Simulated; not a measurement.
# Bi4S3, BLYP: a self-consistent calculation at fixed positions

Program: an electronic-structure code (development build), plane waves with its own PAW datasets. The cell is disordered. It was generated, and needn't be a real material.

## Input

Lengths are in Å, energies in eV and positions fractional. Keys for the starting density, mixing and convergence are left out.

```yaml
crystal:
  lattice:
    - [7.466379, 0.814072, 0.329363]
    - [-0.204745, 5.165747, -1.359078]
    - [-0.369265, -0.485499, 5.73936]
  atoms:
    - { symbol: Bi, position: [0.676841, 0.99206, 0.075576] }
    - { symbol: Bi, position: [0.225724, 0.080834, 0.943676] }
    - { symbol: Bi, position: [0.327353, 0.394694, 0.554405] }
    - { symbol: Bi, position: [0.876763, 0.39084, 0.763989] }
    - { symbol: S, position: [0.018934, 0.626946, 0.303091] }
    - { symbol: S, position: [0.668897, 0.588214, 0.391435] }
    - { symbol: S, position: [0.355354, 0.788538, 0.27837] }
kpoints:
  mp_grid: { grid: [3, 4, 4], shift: [0.5, 0.5, 0.0] }
magnetization:
  spin_polarized: false
scf:
  occupations: { method: fermi_dirac, width: 0.0266 }
  lower_state_search: "off"
hamiltonian:
  pseudopotentials: { kind: paw }
  xc: blyp
basis:
  ecutwfc: 420
```

## Result

- Free energy: -52418.3809 eV per cell, -7488.3401 eV per atom (its zero depends on the PAW datasets)
- Energy extrapolated to zero smearing: -52418.3741 eV per cell
- Valence electrons: 78
- k-points at the start of the run: 24
- Spin: not polarised

Electrons near each atom are the smooth valence density's integral over a sphere (radii in Å: Bi 1.40, S 1.32). The spheres may overlap, only waves up to 11 Å⁻¹ are summed, and the values aren't ionic charges.

| Atom | Electrons |
|---|---|
| Bi 1 | 12.63 |
| Bi 2 | 12.69 |
| Bi 3 | 12.64 |
| Bi 4 | 12.67 |
| S 5 | 5.01 |
| S 6 | 5.06 |
| S 7 | 5.08 |

Long-wave Fourier components of the smooth valence density, as its integral over the cell times exp(-iG·r), in electrons:

| h k l | d, Å | Re | Im |
|---|---|---|---|
| 1 0 0 | 7.506 | -1.12 | -3.84 |
| 0 0 1 | 5.445 | 5.68 | 2.61 |
| 0 1 0 | 5.037 | -2.26 | -9.44 |
| 0 1 -1 | 4.516 | 10.0 | 6.63 |
| 1 0 -1 | 4.431 | 0.96 | -2.49 |
| 1 0 1 | 4.384 | 5.65 | 14.7 |
| 1 1 0 | 4.280 | -12.0 | -4.77 |
| 1 -1 0 | 4.091 | -1.82 | 1.82 |
| 1 1 -1 | 3.963 | -17.0 | -7.99 |
| 1 -1 1 | 3.782 | -3.56 | -0.29 |
| 2 0 0 | 3.753 | -19.4 | 6.61 |
| 0 1 1 | 3.206 | 36.6 | -8.65 |
| 2 0 -1 | 3.107 | 4.93 | -9.23 |
| 2 1 0 | 3.082 | -1.49 | -10.2 |

This state isn't known to be the ground state.
